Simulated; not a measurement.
# Cl6Cs2Re2, a composed functional: a self-consistent calculation at fixed positions

Program: an electronic-structure code (development build), plane waves with its own PAW datasets. The cell is a known structure type with other elements put in, at an estimated volume. It was generated, and needn't be a real material.

## Input

Lengths are in Å, energies in eV and positions fractional. Keys for the starting density, mixing and convergence are left out.

```yaml
crystal:
  lattice:
    - [3.62286529, 6.27498574, 0.0]
    - [-3.62286529, 6.27498574, 0.0]
    - [0.0, 0.0, 6.04479272]
  atoms:
    - { symbol: Cl, position: [0.1571, 0.1571, 0.25] }
    - { symbol: Cl, position: [0.8429, 0.3142, 0.75] }
    - { symbol: Cl, position: [0.6858, 0.1571, 0.25] }
    - { symbol: Cl, position: [0.8429, 0.8429, 0.75] }
    - { symbol: Cl, position: [0.1571, 0.6858, 0.25] }
    - { symbol: Cl, position: [0.3142, 0.8429, 0.75] }
    - { symbol: Cs, position: [0.6667, 0.6666, 0.25] }
    - { symbol: Cs, position: [0.3334, 0.3333, 0.75] }
    - { symbol: Re, position: [0.0, 0.0, 0.0] }
    - { symbol: Re, position: [0.0, 0.0, 0.5] }
kpoints:
  mp_grid: { grid: [3, 3, 3], shift: [0.0, 0.0, 0.5] }
magnetization:
  spin_polarized: false
scf:
  occupations: { method: cold, width: 0.1113 }
  lower_state_search: "off"
hamiltonian:
  pseudopotentials: { kind: paw }
  xc:
    exchange: { pbe: { weight: 1.0, kappa: 1.054, mu: 0.1054 } }
    correlation: pbesol
basis:
  ecutwfc: 420
```

## Result

- Free energy: -38905.9501 eV per cell, -3890.5950 eV per atom (its zero depends on the PAW datasets)
- Energy extrapolated to zero smearing: -38905.9680 eV per cell
- Valence electrons: 90
- k-points at the start of the run: 8
- Spin: not polarised

Electrons near each atom are the smooth valence density's integral over a sphere (radii in Å: Cl 1.28, Cs 1.40, Re 1.40). The spheres may overlap, only waves up to 11 Å⁻¹ are summed, and the values aren't ionic charges.

| Atom | Electrons |
|---|---|
| Cl 1 | 6.25 |
| Cl 2 | 6.25 |
| Cl 3 | 6.25 |
| Cl 4 | 6.25 |
| Cl 5 | 6.25 |
| Cl 6 | 6.25 |
| Cs 7 | 6.68 |
| Cs 8 | 6.68 |
| Re 9 | 13.59 |
| Re 10 | 13.59 |

Long-wave Fourier components of the smooth valence density, as its integral over the cell times exp(-iG·r), in electrons:

| h k l | d, Å | Re | Im |
|---|---|---|---|
| 0 1 0 | 6.275 | 27.6 | 0.00 |
| 1 0 0 | 6.275 | 27.6 | 0.00 |
| 1 1 0 | 6.275 | 27.6 | 0.00 |
| 0 1 1 | 4.353 | 1.32 | 0.00 |
| 0 1 -1 | 4.353 | -1.32 | 0.00 |
| 1 0 1 | 4.353 | 1.32 | 0.00 |
| 1 0 -1 | 4.353 | -1.32 | 0.00 |
| 1 1 1 | 4.353 | -1.32 | 0.00 |
| 1 1 -1 | 4.353 | 1.32 | 0.00 |
| 1 -1 0 | 3.623 | 19.1 | -0.01 |
| 1 2 0 | 3.623 | 19.1 | 0.00 |
| 2 1 0 | 3.623 | 19.1 | 0.00 |
| 0 2 0 | 3.138 | 3.02 | 0.00 |
| 2 0 0 | 3.138 | 3.02 | 0.00 |

This state isn't known to be the ground state.
